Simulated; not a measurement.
# S2CrK, r2SCAN with spin-orbit coupling: a self-consistent calculation at fixed positions

Program: an electronic-structure code (development build), plane waves with its own PAW datasets. The cell is a known structure type with other elements put in, at an estimated volume. It was generated, and needn't be a real material.

## Input

Lengths are in Å, energies in eV and positions fractional. Keys for the starting density, mixing and convergence are left out.

```yaml
crystal:
  lattice:
    - [0.0, 3.689665, 0.0]
    - [3.195648, -1.844832, 0.0]
    - [-1.063686, 1.844832, -7.175297]
  atoms:
    - { symbol: S, position: [0.77273, 0.72715, 0.18169] }
    - { symbol: S, position: [0.22727, 0.27285, 0.81831] }
    - { symbol: Cr, position: [0.5, 0.0, 0.0], spin: 3, spin_axis: [-0.14212, 0.24648, -0.95867] }
    - { symbol: K, position: [0.0, 0.5, 0.5] }
kpoints:
  mp_grid: { grid: [6, 6, 3], shift: [0.0, 0.0, 0.0] }
magnetization:
  noncollinear: true
  spin_orbit: true
scf:
  occupations: { method: fermi_dirac, width: 0.0326 }
hamiltonian:
  pseudopotentials: { kind: paw_fr }
  xc: r2scan
basis:
  ecutwfc: 500
```

## Result

- Free energy: -6739.7405 eV per cell, -1684.9351 eV per atom (its zero depends on the PAW datasets)
- Energy extrapolated to zero smearing: -6739.7405 eV per cell
- Valence electrons: 35
- k-points at the start of the run: 56
- Spin: spinor wavefunctions
- Total spin moment of the cell: about (-0.4, 0.7, -2.9) μB

Electrons near each atom are the smooth valence density's integral over a sphere (radii in Å: S 1.32, Cr 1.40, K 1.40). The spheres may overlap, only waves up to 11 Å⁻¹ are summed, and the values aren't ionic charges. The spin moments are the program's own, under a smooth weight round each atom that overlaps its neighbours', so an atom can show some of a neighbour's spin and they needn't add up to the total.

| Atom | Electrons | Spin moment (x, y, z), μB |
|---|---|---|
| S 1 | 5.40 | 0.01, -0.01, 0.03 |
| S 2 | 5.40 | 0.01, -0.01, 0.03 |
| Cr 3 | 13.09 | -0.40, 0.69, -2.68 |
| K 4 | 7.88 | 0.00, 0.00, 0.00 |

Long-wave Fourier components of the smooth valence density, as its integral over the cell times exp(-iG·r), in electrons:

| h k l | d, Å | Re | Im |
|---|---|---|---|
| 0 0 1 | 7.175 | 9.37 | 0.00 |
| 0 0 2 | 3.588 | 11.5 | 0.00 |
| 0 1 0 | 3.161 | 3.49 | 0.00 |
| 1 0 0 | 3.161 | -3.49 | 0.00 |
| 1 -1 1 | 3.161 | -3.49 | 0.00 |
| 1 0 1 | 3.063 | -9.25 | 0.00 |
| 1 -1 0 | 3.063 | -9.25 | 0.00 |
| 0 1 -1 | 3.063 | 9.25 | 0.00 |
| 0 1 1 | 2.748 | 17.2 | 0.00 |
| 1 0 -1 | 2.747 | -17.2 | 0.00 |
| 1 -1 2 | 2.747 | -17.2 | 0.00 |
| 1 0 2 | 2.566 | -1.55 | 0.00 |
| 1 -1 -1 | 2.566 | -1.55 | 0.00 |
| 0 1 -2 | 2.566 | 1.55 | 0.00 |

This state isn't known to be the ground state.
